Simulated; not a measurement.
# Os2LuSi2, PBE with spin-orbit coupling: a self-consistent calculation at fixed positions

Program: an electronic-structure code (development build), plane waves with its own PAW datasets. The cell is strained, with displaced atoms. It was generated, and needn't be a real material.

## Input

Lengths are in Å, energies in eV and positions fractional. Keys for the starting density, mixing and convergence are left out.

```yaml
crystal:
  lattice:
    - [0.009095, 4.186292, -0.03601]
    - [4.143535, 0.009095, 0.009785]
    - [2.064946, 2.139534, -4.812003]
  atoms:
    - { symbol: Os, position: [0.708637, 0.252535, 0.521478] }
    - { symbol: Os, position: [0.258499, 0.761075, 0.492891] }
    - { symbol: Lu, position: [0.985405, 0.033962, 0.991192] }
    - { symbol: Si, position: [0.377775, 0.388887, 0.276991] }
    - { symbol: Si, position: [0.606344, 0.622918, 0.748795] }
kpoints:
  mp_grid: { grid: [5, 5, 4], shift: [0.5, 0.5, 0.5] }
magnetization:
  noncollinear: true
  spin_orbit: true
scf:
  occupations: { method: fermi_dirac }
hamiltonian:
  pseudopotentials: { kind: paw_fr }
  xc: pbe
basis:
  ecutwfc: 420
```

## Result

- Free energy: -38851.5433 eV per cell, -7770.3087 eV per atom (its zero depends on the PAW datasets)
- Energy extrapolated to zero smearing: -38851.5007 eV per cell
- Valence electrons: 65
- k-points at the start of the run: 50
- Spin: spinor wavefunctions, with every site's spin moment under 0.01 μB

Electrons near each atom are the smooth valence density's integral over a sphere (radii in Å: Os 1.40, Lu 1.40, Si 1.40). The spheres may overlap, only waves up to 11 Å⁻¹ are summed, and the values aren't ionic charges.

| Atom | Electrons |
|---|---|
| Os 1 | 15.23 |
| Os 2 | 15.22 |
| Lu 3 | 22.82 |
| Si 4 | 4.31 |
| Si 5 | 4.16 |

Long-wave Fourier components of the smooth valence density, as its integral over the cell times exp(-iG·r), in electrons:

| h k l | d, Å | Re | Im |
|---|---|---|---|
| 0 0 1 | 4.798 | -4.74 | 2.35 |
| 1 0 1 | 3.861 | 18.6 | 3.02 |
| 1 0 0 | 3.813 | 13.0 | 1.27 |
| 0 1 0 | 3.811 | 16.8 | -4.04 |
| 0 1 1 | 3.797 | 18.4 | -2.91 |
| 1 1 1 | 2.951 | 1.13 | -1.58 |
| 1 -1 0 | 2.938 | 0.71 | 2.69 |
| 1 0 2 | 2.563 | 16.6 | 2.99 |
| 0 1 -1 | 2.538 | 14.0 | -4.05 |
| 0 1 2 | 2.526 | 14.0 | -1.47 |
| 1 1 2 | 2.524 | 29.7 | -0.54 |
| 1 -1 1 | 2.523 | 28.9 | 6.89 |
| 1 0 -1 | 2.521 | 19.7 | 1.20 |
| 1 1 0 | 2.504 | 29.6 | -0.95 |

This state isn't known to be the ground state.
